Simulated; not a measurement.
# Zr6Ga4, PBE: a self-consistent calculation at fixed positions

Program: an electronic-structure code (development build), plane waves with its own PAW datasets. The cell is strained, with displaced atoms. It was generated, and needn't be a real material.

## Input

Lengths are in Å, energies in eV and positions fractional. Keys for the starting density, mixing and convergence are left out.

```yaml
crystal:
  lattice:
    - [7.548627, 0.046748, -0.088634]
    - [0.046748, 7.210541, 0.07736]
    - [-0.044528, 0.038864, 3.735674]
  atoms:
    - { symbol: Zr, position: [0.00424, 0.958015, 0.020169] }
    - { symbol: Zr, position: [0.491619, 0.506376, 0.956362] }
    - { symbol: Zr, position: [0.159181, 0.670667, 0.498764] }
    - { symbol: Zr, position: [0.314987, 0.170443, 0.523224] }
    - { symbol: Zr, position: [0.838004, 0.308682, 0.473715] }
    - { symbol: Zr, position: [0.666658, 0.842424, 0.513559] }
    - { symbol: Ga, position: [0.386647, 0.891406, 0.00048] }
    - { symbol: Ga, position: [0.141073, 0.35651, 0.009827] }
    - { symbol: Ga, position: [0.632584, 0.12556, 0.973546] }
    - { symbol: Ga, position: [0.855848, 0.64302, 0.994263] }
kpoints:
  mp_grid: { grid: [3, 3, 5], shift: [0.0, 0.5, 0.0] }
magnetization:
  spin_polarized: false
scf:
  occupations: { method: cold, width: 0.0186 }
  lower_state_search: "off"
hamiltonian:
  pseudopotentials: { kind: paw }
  xc: pbe
basis:
  ecutwfc: 420
```

## Result

- Free energy: -40239.2088 eV per cell, -4023.9209 eV per atom (its zero depends on the PAW datasets)
- Energy extrapolated to zero smearing: -40239.2085 eV per cell
- Valence electrons: 124
- k-points at the start of the run: 23
- Spin: not polarised

Electrons near each atom are the smooth valence density's integral over a sphere (radii in Å: Zr 1.40, Ga 1.40). The spheres may overlap, only waves up to 11 Å⁻¹ are summed, and the values aren't ionic charges.

| Atom | Electrons |
|---|---|
| Zr 1 | 10.09 |
| Zr 2 | 9.90 |
| Zr 3 | 9.98 |
| Zr 4 | 10.08 |
| Zr 5 | 9.89 |
| Zr 6 | 10.06 |
| Ga 7 | 12.39 |
| Ga 8 | 12.34 |
| Ga 9 | 12.39 |
| Ga 10 | 12.38 |

Long-wave Fourier components of the smooth valence density, as its integral over the cell times exp(-iG·r), in electrons:

| h k l | d, Å | Re | Im |
|---|---|---|---|
| 1 0 0 | 7.546 | -0.39 | -0.09 |
| 0 1 0 | 7.209 | 4.53 | 1.17 |
| 1 1 0 | 5.247 | -14.3 | 2.68 |
| 1 -1 0 | 5.179 | -7.99 | 0.41 |
| 2 0 0 | 3.773 | -4.50 | -0.95 |
| 0 0 1 | 3.734 | 25.6 | 2.90 |
| 0 2 0 | 3.604 | -5.26 | 2.18 |
| 1 0 -1 | 3.379 | -1.97 | 5.86 |
| 2 1 0 | 3.361 | -6.30 | 4.45 |
| 0 1 1 | 3.345 | 0.86 | 1.73 |
| 2 -1 0 | 3.325 | 9.01 | -5.26 |
| 1 0 1 | 3.316 | -3.14 | -4.42 |
| 0 1 -1 | 3.287 | 0.96 | 1.92 |
| 1 2 0 | 3.269 | 2.58 | -0.16 |

This state isn't known to be the ground state.
